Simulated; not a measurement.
# GdNi2P2, PBE: a self-consistent calculation at fixed positions

Program: an electronic-structure code (development build), plane waves with its own PAW datasets. The cell is a known structure type with other elements put in, then strained and with its atoms displaced. It was generated, and needn't be a real material.

## Input

Lengths are in Å, energies in eV and positions fractional. Keys for the starting density, mixing and convergence are left out.

```yaml
crystal:
  lattice:
    - [-0.025404, 4.019818, 0.033442]
    - [4.021838, -0.025404, 0.007378]
    - [1.989266, 1.956634, -4.776436]
  atoms:
    - { symbol: Gd, position: [0.033668, 0.043548, 0.94559] }
    - { symbol: Ni, position: [0.718385, 0.229094, 0.525338] }
    - { symbol: Ni, position: [0.322525, 0.759098, 0.498667] }
    - { symbol: P, position: [0.418854, 0.321009, 0.26738] }
    - { symbol: P, position: [0.625049, 0.686605, 0.760788] }
kpoints:
  mp_grid: { grid: [5, 5, 4], shift: [0.0, 0.0, 0.5] }
magnetization:
  spin_polarized: false
scf:
  occupations: { method: fermi_dirac }
  lower_state_search: "off"
hamiltonian:
  pseudopotentials: { kind: paw }
  xc: pbe
basis:
  ecutwfc: 420
```

## Result

- Free energy: -22519.8097 eV per cell, -4503.9619 eV per atom (its zero depends on the PAW datasets)
- Energy extrapolated to zero smearing: -22519.3759 eV per cell
- Valence electrons: 64
- k-points at the start of the run: 50
- Spin: not polarised

Electrons near each atom are the smooth valence density's integral over a sphere (radii in Å: Gd 1.40, Ni 1.38, P 1.39). The spheres may overlap, only waves up to 11 Å⁻¹ are summed, and the values aren't ionic charges.

| Atom | Electrons |
|---|---|
| Gd 1 | 15.91 |
| Ni 2 | 18.22 |
| Ni 3 | 18.11 |
| P 4 | 5.01 |
| P 5 | 5.14 |

Long-wave Fourier components of the smooth valence density, as its integral over the cell times exp(-iG·r), in electrons:

| h k l | d, Å | Re | Im |
|---|---|---|---|
| 0 0 1 | 4.796 | -18.6 | 7.20 |
| 1 0 0 | 3.729 | -1.52 | -0.80 |
| 0 1 0 | 3.714 | 12.6 | -3.19 |
| 0 1 1 | 3.704 | 7.36 | 1.39 |
| 1 0 1 | 3.685 | 16.3 | 0.83 |
| 1 -1 0 | 2.861 | -12.8 | 4.60 |
| 1 1 1 | 2.825 | -11.9 | 1.97 |
| 1 0 -1 | 2.523 | 18.9 | -5.26 |
| 0 1 -1 | 2.508 | 4.86 | -5.50 |
| 0 1 2 | 2.498 | 7.21 | 3.53 |
| 1 0 2 | 2.482 | 5.64 | 4.55 |
| 1 -1 -1 | 2.467 | 32.4 | -4.51 |
| 1 1 0 | 2.450 | 29.2 | -5.94 |
| 1 -1 1 | 2.447 | 30.3 | -2.15 |

This state isn't known to be the ground state.
